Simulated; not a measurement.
# V2P2, r2SCAN +U: a self-consistent calculation at fixed positions

Program: an electronic-structure code (development build), plane waves with its own PAW datasets. The cell is a known structure type with other elements put in, at an estimated volume. It was generated, and needn't be a real material.

## Input

Lengths are in Å, energies in eV and positions fractional. Keys for the starting density, mixing and convergence are left out.

```yaml
crystal:
  lattice:
    - [5.02019714, 2.51009857, 2.51009857]
    - [2.51009857, 5.02019714, 2.51009857]
    - [2.51009857, 2.51009857, 5.02019714]
  symmetry: { detect: false, time_reversal: true }
  atoms:
    - { symbol: V, position: [0.0, 0.0, 0.0], spin: 2.0 }
    - { symbol: V, position: [0.5, 0.5, 0.5], spin: -2.0 }
    - { symbol: P, position: [0.25, 0.25, 0.25] }
    - { symbol: P, position: [0.75, 0.75, 0.75] }
kpoints:
  mp_grid: { grid: [6, 6, 6], shift: [0.5, 0.5, 0.5] }
magnetization:
  spin_polarized: true
scf:
  occupations: { method: gaussian, width: 0.0147 }
hamiltonian:
  pseudopotentials: { kind: paw }
  xc: r2scan
  hubbard:
    projectors: all-electron-ortho-atomic
    sites: [{ species: V, l: d, u_eff: 3.55 }]
basis:
  ecutwfc: 500
```

## Result

- Free energy: -7349.8923 eV per cell, -1837.4731 eV per atom (its zero depends on the PAW datasets)
- Energy extrapolated to zero smearing: -7349.8923 eV per cell
- Valence electrons: 36
- k-points at the start of the run: 108
- Spin: collinear
- Total spin moment of the cell: about 0.0 μB

Electrons near each atom are the smooth valence density's integral over a sphere (radii in Å: V 1.40, P 1.39). The spheres may overlap, only waves up to 11 Å⁻¹ are summed, and the values aren't ionic charges. The spin moments are the program's own, from other spheres that don't overlap.

| Atom | Electrons | Spin moment, μB |
|---|---|---|
| V 1 | 12.09 | 2.06 |
| V 2 | 12.09 | -2.06 |
| P 3 | 4.86 | 0.00 |
| P 4 | 4.86 | 0.00 |

Long-wave Fourier components of the smooth valence density, as the integral over the cell of the density times exp(-iG·r), in electrons:

| h k l | d, Å | Re | Im |
|---|---|---|---|
| 0 0 1 | 3.027 | 0.03 | 0.00 |
| 0 1 0 | 3.027 | -0.03 | 0.00 |
| 0 1 1 | 2.898 | 12.8 | 0.00 |
| 1 0 1 | 2.898 | 12.8 | 0.00 |
| 1 1 0 | 2.898 | 12.8 | 0.00 |
| 2 2 2 | 2.898 | 12.8 | 0.00 |
| 1 1 2 | 2.510 | 16.6 | 0.00 |
| 1 2 1 | 2.510 | 16.6 | 0.00 |
| 2 1 1 | 2.510 | 16.7 | 0.00 |
| 2 1 2 | 2.303 | 0.08 | 0.00 |
| 2 2 1 | 2.303 | -0.08 | 0.00 |
| 2 2 3 | 1.932 | 0.17 | 0.00 |
| 2 3 2 | 1.932 | -0.17 | 0.00 |
| 1 0 -1 | 1.775 | 9.95 | 0.00 |

This state isn't known to be the ground state.
